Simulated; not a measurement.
# Pb2I2F2, r2SCAN: a self-consistent calculation at fixed positions

Program: an electronic-structure code (development build), plane waves with its own PAW datasets. The cell matches entry 2200401 of the Crystallography Open Database, at 0.970 times its volume per atom.

## Input

Lengths are in Å, energies in eV and positions fractional. Keys for the starting density, mixing and convergence are left out.

```yaml
crystal:
  lattice:
    - [4.194908, 0.0, 0.0]
    - [0.0, 4.194908, 0.0]
    - [0.0, 0.0, 8.711755]
  atoms:
    - { symbol: Pb, position: [0.25, 0.25, 0.16392] }
    - { symbol: Pb, position: [0.75, 0.75, 0.83608] }
    - { symbol: I, position: [0.25, 0.25, 0.66297] }
    - { symbol: I, position: [0.75, 0.75, 0.33703] }
    - { symbol: F, position: [0.75, 0.25, 0.0] }
    - { symbol: F, position: [0.25, 0.75, 0.0] }
kpoints:
  mp_grid: { grid: [4, 4, 2], shift: [0.5, 0.5, 0.5] }
magnetization:
  spin_polarized: false
scf:
  occupations: { method: fermi_dirac }
  lower_state_search: "off"
hamiltonian:
  pseudopotentials: { kind: paw }
  xc: r2scan
basis:
  ecutwfc: 500
```

## Result

- Free energy: -40521.4410 eV per cell, -6753.5735 eV per atom (its zero depends on the PAW datasets)
- Energy extrapolated to zero smearing: -40521.4410 eV per cell
- Valence electrons: 76
- k-points at the start of the run: 3
- Spin: not polarised

Electrons near each atom are the smooth valence density's integral over a sphere (radii in Å: Pb 1.40, I 1.40, F 0.96). The spheres may overlap, only waves up to 11 Å⁻¹ are summed, and the values aren't ionic charges.

| Atom | Electrons |
|---|---|
| Pb 1 | 11.76 |
| Pb 2 | 11.76 |
| I 3 | 15.12 |
| I 4 | 15.12 |
| F 5 | 6.71 |
| F 6 | 6.71 |

Long-wave Fourier components of the smooth valence density, as its integral over the cell times exp(-iG·r), in electrons:

| h k l | d, Å | Re | Im |
|---|---|---|---|
| 0 0 1 | 8.712 | 10.2 | 0.00 |
| 0 0 2 | 4.356 | -8.76 | 0.00 |
| 0 1 1 | 3.780 | 5.10 | 0.00 |
| 0 1 -1 | 3.780 | -5.10 | 0.00 |
| 1 0 1 | 3.780 | 5.10 | 0.00 |
| 1 0 -1 | 3.780 | -5.10 | 0.00 |
| 0 1 2 | 3.022 | -31.3 | 0.00 |
| 0 1 -2 | 3.022 | 31.3 | 0.00 |
| 1 0 2 | 3.022 | -31.3 | 0.00 |
| 1 0 -2 | 3.022 | 31.3 | 0.00 |
| 1 1 0 | 2.966 | -23.7 | 0.00 |
| 1 -1 0 | 2.966 | 23.7 | 0.00 |
| 0 0 3 | 2.904 | 15.9 | 0.00 |
| 1 1 1 | 2.808 | 13.4 | 0.00 |

This state isn't known to be the ground state.
